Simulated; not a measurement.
# Lu4Sr4Ag4Se12, a composed functional: a self-consistent calculation at fixed positions

Program: an electronic-structure code (development build), plane waves with its own PAW datasets. The cell is disordered. It was generated, and needn't be a real material.

## Input

Lengths are in Å, energies in eV and positions fractional. Keys for the starting density, mixing and convergence are left out.

```yaml
crystal:
  lattice:
    - [9.009999, -0.576308, -0.120343]
    - [-0.502434, 9.759018, 0.472306]
    - [-1.971095, -0.293402, 7.146645]
  atoms:
    - { symbol: Lu, position: [0.945733, 0.217446, 0.077909] }
    - { symbol: Lu, position: [0.321329, 0.357737, 0.171021] }
    - { symbol: Lu, position: [0.700683, 0.504904, 0.412535] }
    - { symbol: Lu, position: [0.286299, 0.778293, 0.85184] }
    - { symbol: Sr, position: [0.450761, 0.985582, 0.45863] }
    - { symbol: Sr, position: [0.390445, 0.535588, 0.589096] }
    - { symbol: Sr, position: [0.963285, 0.01555, 0.711584] }
    - { symbol: Sr, position: [0.746479, 0.945758, 0.244946] }
    - { symbol: Ag, position: [0.64036, 0.595702, 0.990154] }
    - { symbol: Ag, position: [0.630794, 0.240734, 0.176812] }
    - { symbol: Ag, position: [0.861417, 0.478335, 0.839505] }
    - { symbol: Ag, position: [0.963747, 0.30286, 0.491784] }
    - { symbol: Se, position: [0.478709, 0.720616, 0.261706] }
    - { symbol: Se, position: [0.535058, 0.09781, 0.854048] }
    - { symbol: Se, position: [0.671763, 0.249026, 0.641166] }
    - { symbol: Se, position: [0.179073, 0.699429, 0.191139] }
    - { symbol: Se, position: [0.917257, 0.694368, 0.263623] }
    - { symbol: Se, position: [0.907796, 0.753197, 0.920699] }
    - { symbol: Se, position: [0.615541, 0.854852, 0.843912] }
    - { symbol: Se, position: [0.147246, 0.454395, 0.795081] }
    - { symbol: Se, position: [0.123366, 0.874375, 0.467064] }
    - { symbol: Se, position: [0.331787, 0.05506, 0.043951] }
    - { symbol: Se, position: [0.2582, 0.204925, 0.707778] }
    - { symbol: Se, position: [0.702741, 0.778417, 0.573662] }
kpoints:
  mp_grid: { grid: [2, 2, 3], shift: [0.0, 0.0, 0.5] }
magnetization:
  spin_polarized: false
scf:
  occupations: { method: fermi_dirac, width: 0.0456 }
  lower_state_search: "off"
hamiltonian:
  pseudopotentials: { kind: paw }
  xc: { exchange: { rpbe: 0.26, b88: 0.74 }, correlation: lda }
basis:
  ecutwfc: 420
```

## Result

- Free energy: -170622.1098 eV per cell, -7109.2546 eV per atom (its zero depends on the PAW datasets)
- Energy extrapolated to zero smearing: -170622.0724 eV per cell
- Valence electrons: 408
- k-points at the start of the run: 8
- Spin: not polarised

Electrons near each atom are the smooth valence density's integral over a sphere (radii in Å: Lu 1.40, Sr 1.40, Ag 1.40, Se 1.40). The spheres may overlap, only waves up to 11 Å⁻¹ are summed, and the values aren't ionic charges.

| Atom | Electrons |
|---|---|
| Lu 1 | 22.73 |
| Lu 2 | 22.72 |
| Lu 3 | 22.79 |
| Lu 4 | 22.71 |
| Sr 5 | 8.13 |
| Sr 6 | 8.06 |
| Sr 7 | 8.11 |
| Sr 8 | 8.13 |
| Ag 9 | 18.06 |
| Ag 10 | 18.09 |
| Ag 11 | 18.04 |
| Ag 12 | 18.01 |
| Se 13 | 15.17 |
| Se 14 | 15.10 |
| Se 15 | 15.01 |
| Se 16 | 15.05 |
| Se 17 | 15.14 |
| Se 18 | 15.06 |
| Se 19 | 15.21 |
| Se 20 | 15.04 |
| Se 21 | 15.09 |
| Se 22 | 15.09 |
| Se 23 | 14.95 |
| Se 24 | 15.23 |

Long-wave Fourier components of the smooth valence density, as its integral over the cell times exp(-iG·r), in electrons:

| h k l | d, Å | Re | Im |
|---|---|---|---|
| 0 1 0 | 9.717 | -22.9 | 8.76 |
| 1 0 0 | 8.623 | -10.5 | 23.8 |
| 0 0 1 | 7.132 | 36.1 | 4.06 |
| 1 -1 0 | 6.850 | -16.7 | -15.7 |
| 1 0 -1 | 6.433 | -12.1 | -23.7 |
| 1 1 0 | 6.112 | -15.5 | -29.4 |
| 0 1 -1 | 5.782 | 7.17 | -16.7 |
| 0 1 1 | 5.718 | 4.65 | 18.8 |
| 1 -1 -1 | 5.558 | -2.99 | 22.1 |
| 1 1 -1 | 5.188 | -30.8 | 46.7 |
| 1 0 1 | 4.877 | -3.83 | -14.2 |
| 0 2 0 | 4.859 | -67.0 | 5.89 |
| 1 -1 1 | 4.491 | -23.6 | -13.5 |
| 1 -2 0 | 4.456 | -36.8 | -12.9 |

This state isn't known to be the ground state.
